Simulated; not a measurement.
# Nb6Sn2, a composed functional: a self-consistent calculation at fixed positions

Program: an electronic-structure code (development build), plane waves with its own PAW datasets. The cell matches entry 1538679 of the Crystallography Open Database, at 0.966 times its volume per atom.

## Input

Lengths are in Å, energies in eV and positions fractional. Keys for the starting density, mixing and convergence are left out.

```yaml
crystal:
  lattice:
    - [5.22058172, 0.0, 0.0]
    - [0.0, 5.22058172, 0.0]
    - [0.0, 0.0, 5.22058172]
  atoms:
    - { symbol: Nb, position: [0.25, 0.0, 0.5] }
    - { symbol: Nb, position: [0.5, 0.75, 0.0] }
    - { symbol: Nb, position: [0.75, 0.0, 0.5] }
    - { symbol: Nb, position: [0.5, 0.25, 0.0] }
    - { symbol: Nb, position: [0.0, 0.5, 0.75] }
    - { symbol: Nb, position: [0.0, 0.5, 0.25] }
    - { symbol: Sn, position: [0.0, 0.0, 0.0] }
    - { symbol: Sn, position: [0.5, 0.5, 0.5] }
kpoints:
  mp_grid: { grid: [4, 4, 4], shift: [0.5, 0.5, 0.5] }
magnetization:
  spin_polarized: false
scf:
  occupations: { method: fermi_dirac }
  lower_state_search: "off"
hamiltonian:
  pseudopotentials: { kind: paw }
  xc:
    exchange: { pbe: { weight: 1.0, kappa: 1.106, mu: 0.2191 } }
    correlation: pbe
basis:
  ecutwfc: 420
```

## Result

- Free energy: -39392.7039 eV per cell, -4924.0880 eV per atom (its zero depends on the PAW datasets)
- Energy extrapolated to zero smearing: -39392.5422 eV per cell
- Valence electrons: 106
- k-points at the start of the run: 4
- Spin: not polarised

Electrons near each atom are the smooth valence density's integral over a sphere (radii in Å: Nb 1.40, Sn 1.40). The spheres may overlap, only waves up to 11 Å⁻¹ are summed, and the values aren't ionic charges.

| Atom | Electrons |
|---|---|
| Nb 1 | 11.54 |
| Nb 2 | 11.54 |
| Nb 3 | 11.54 |
| Nb 4 | 11.54 |
| Nb 5 | 11.54 |
| Nb 6 | 11.54 |
| Sn 7 | 12.68 |
| Sn 8 | 12.68 |

Long-wave Fourier components of the smooth valence density, as its integral over the cell times exp(-iG·r), in electrons:

| h k l | d, Å | Re | Im |
|---|---|---|---|
| 0 1 1 | 3.692 | 2.45 | 0.00 |
| 0 1 -1 | 3.692 | 2.45 | 0.00 |
| 1 0 1 | 3.692 | 2.45 | 0.00 |
| 1 0 -1 | 3.692 | 2.45 | 0.00 |
| 1 1 0 | 3.692 | 2.45 | 0.00 |
| 1 -1 0 | 3.692 | 2.45 | 0.00 |
| 0 0 2 | 2.610 | 25.8 | 0.00 |
| 0 2 0 | 2.610 | 25.8 | 0.00 |
| 2 0 0 | 2.610 | 25.8 | 0.00 |
| 0 1 2 | 2.335 | 19.3 | 0.00 |
| 0 1 -2 | 2.335 | 19.3 | 0.00 |
| 0 2 1 | 2.335 | -19.3 | 0.00 |
| 0 2 -1 | 2.335 | -19.3 | 0.00 |
| 1 0 2 | 2.335 | -19.3 | 0.00 |

This state isn't known to be the ground state.
